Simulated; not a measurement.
# Fe5Dy, a composed functional: a self-consistent calculation at fixed positions

Program: an electronic-structure code (development build), plane waves with its own PAW datasets. The cell is strained, with displaced atoms. It was generated, and needn't be a real material.

## Input

Lengths are in Å, energies in eV and positions fractional. Keys for the starting density, mixing and convergence are left out.

```yaml
crystal:
  lattice:
    - [2.410529, 4.206912, -0.079315]
    - [-2.376906, 4.1875, -0.009279]
    - [-0.058602, -0.042799, 4.006325]
  atoms:
    - { symbol: Fe, position: [0.316567, 0.340973, 0.983503] }
    - { symbol: Fe, position: [0.67174, 0.667009, 0.975621] }
    - { symbol: Fe, position: [0.498244, 0.505441, 0.491553] }
    - { symbol: Fe, position: [0.497502, 0.00782, 0.497512] }
    - { symbol: Fe, position: [0.991273, 0.507222, 0.497598] }
    - { symbol: Dy, position: [0.990173, 0.014192, 0.007564] }
kpoints:
  mp_grid: { grid: [4, 4, 5], shift: [0.5, 0.0, 0.0] }
magnetization:
  spin_polarized: false
scf:
  occupations: { method: fermi_dirac }
  lower_state_search: "off"
hamiltonian:
  pseudopotentials: { kind: paw }
  xc: { exchange: rpw86, correlation: pbe }
basis:
  ecutwfc: 420
```

## Result

- Free energy: -33194.7075 eV per cell, -5532.4513 eV per atom (its zero depends on the PAW datasets)
- Energy extrapolated to zero smearing: -33194.1934 eV per cell
- Valence electrons: 100
- k-points at the start of the run: 40
- Spin: not polarised

Electrons near each atom are the smooth valence density's integral over a sphere (radii in Å: Fe 1.40, Dy 1.40). The spheres may overlap, only waves up to 11 Å⁻¹ are summed, and the values aren't ionic charges.

| Atom | Electrons |
|---|---|
| Fe 1 | 16.07 |
| Fe 2 | 16.09 |
| Fe 3 | 16.09 |
| Fe 4 | 16.14 |
| Fe 5 | 16.18 |
| Dy 6 | 18.10 |

Long-wave Fourier components of the smooth valence density, as its integral over the cell times exp(-iG·r), in electrons:

| h k l | d, Å | Re | Im |
|---|---|---|---|
| 1 1 0 | 4.196 | -12.3 | -0.58 |
| 1 0 0 | 4.171 | -9.66 | 0.90 |
| 0 1 0 | 4.144 | -11.8 | -0.62 |
| 0 0 1 | 4.004 | 1.74 | 1.55 |
| 1 0 -1 | 2.942 | 14.3 | 1.30 |
| 1 1 -1 | 2.928 | 11.2 | 1.98 |
| 0 1 1 | 2.901 | 11.4 | -2.70 |
| 1 1 1 | 2.867 | 11.9 | -2.80 |
| 0 1 -1 | 2.858 | 12.3 | 0.27 |
| 1 0 1 | 2.838 | 13.1 | -1.24 |
| 2 1 0 | 2.423 | 20.3 | 0.62 |
| 1 2 0 | 2.407 | 20.3 | -0.45 |
| 1 -1 0 | 2.393 | 20.0 | 1.59 |
| 2 1 -1 | 2.104 | 35.2 | -0.50 |

This state isn't known to be the ground state.
